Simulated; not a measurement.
# AlHgO4, Hartree-Fock: a self-consistent calculation at fixed positions

Program: an electronic-structure code (development build), plane waves with its own PAW datasets. The cell is a known structure type with other elements put in, at an estimated volume. It was generated, and needn't be a real material.

## Input

Lengths are in Å, energies in eV and positions fractional. Keys for the starting density, mixing and convergence are left out.

```yaml
crystal:
  lattice:
    - [4.02529, 0.0, 0.0]
    - [0.0, 2.62829, 0.0]
    - [0.192025, 0.0, 4.2286]
  atoms:
    - { symbol: Al, position: [0.0, 0.0, 0.0] }
    - { symbol: Hg, position: [0.5, 0.5, 0.5] }
    - { symbol: O, position: [0.69, 0.0, 0.33] }
    - { symbol: O, position: [0.31, 0.0, 0.67] }
    - { symbol: O, position: [0.774, 0.5, 0.814] }
    - { symbol: O, position: [0.226, 0.5, 0.186] }
kpoints:
  mp_grid: { grid: [3, 5, 3], shift: [0, 0, 0] }
magnetization:
  spin_polarized: false
scf:
  occupations: { method: fermi_dirac }
hamiltonian:
  pseudopotentials: { kind: paw }
  xc: hf
basis:
  ecutwfc: 420
```

## Result

The hybrid ran on the mesh above. Its free energy and density were then corrected to a 5×7×4 mesh, by adding the change that a PBE run showed between the two meshes.

- Free energy: -16423.0434 eV per cell, -2737.1739 eV per atom (its zero depends on the PAW datasets)
- Valence electrons: 47
- k-points at the start of the run: 15
- Spin: not polarised

Electrons near each atom are the smooth valence density's integral over a sphere (radii in Å: Al 1.40, Hg 1.40, O 0.95). The spheres may overlap, only waves up to 11 Å⁻¹ are summed, and the values aren't ionic charges.

| Atom | Electrons |
|---|---|
| Al 1 | 5.20 |
| Hg 2 | 23.30 |
| O 3 | 6.58 |
| O 4 | 6.58 |
| O 5 | 6.23 |
| O 6 | 6.23 |

Long-wave Fourier components of the smooth valence density, as its integral over the cell times exp(-iG·r), in electrons:

| h k l | d, Å | Re | Im |
|---|---|---|---|
| 0 0 1 | 4.229 | -14.7 | 0.00 |
| 1 0 0 | 4.021 | -15.8 | 0.00 |
| 1 0 1 | 2.982 | 13.5 | 0.00 |
| 1 0 -1 | 2.850 | 15.0 | 0.00 |
| 0 1 0 | 2.628 | -10.7 | 0.00 |
| 0 1 1 | 2.232 | 2.76 | 0.00 |
| 0 1 -1 | 2.232 | 2.76 | 0.00 |
| 1 1 0 | 2.200 | 5.22 | 0.00 |
| 1 -1 0 | 2.200 | 5.22 | 0.00 |
| 0 0 2 | 2.114 | 0.06 | 0.00 |
| 2 0 0 | 2.011 | -2.95 | 0.00 |
| 1 1 1 | 1.972 | 3.82 | 0.00 |
| 1 -1 1 | 1.972 | 3.82 | 0.00 |
| 1 1 -1 | 1.932 | -17.3 | 0.00 |

This state isn't known to be the ground state.
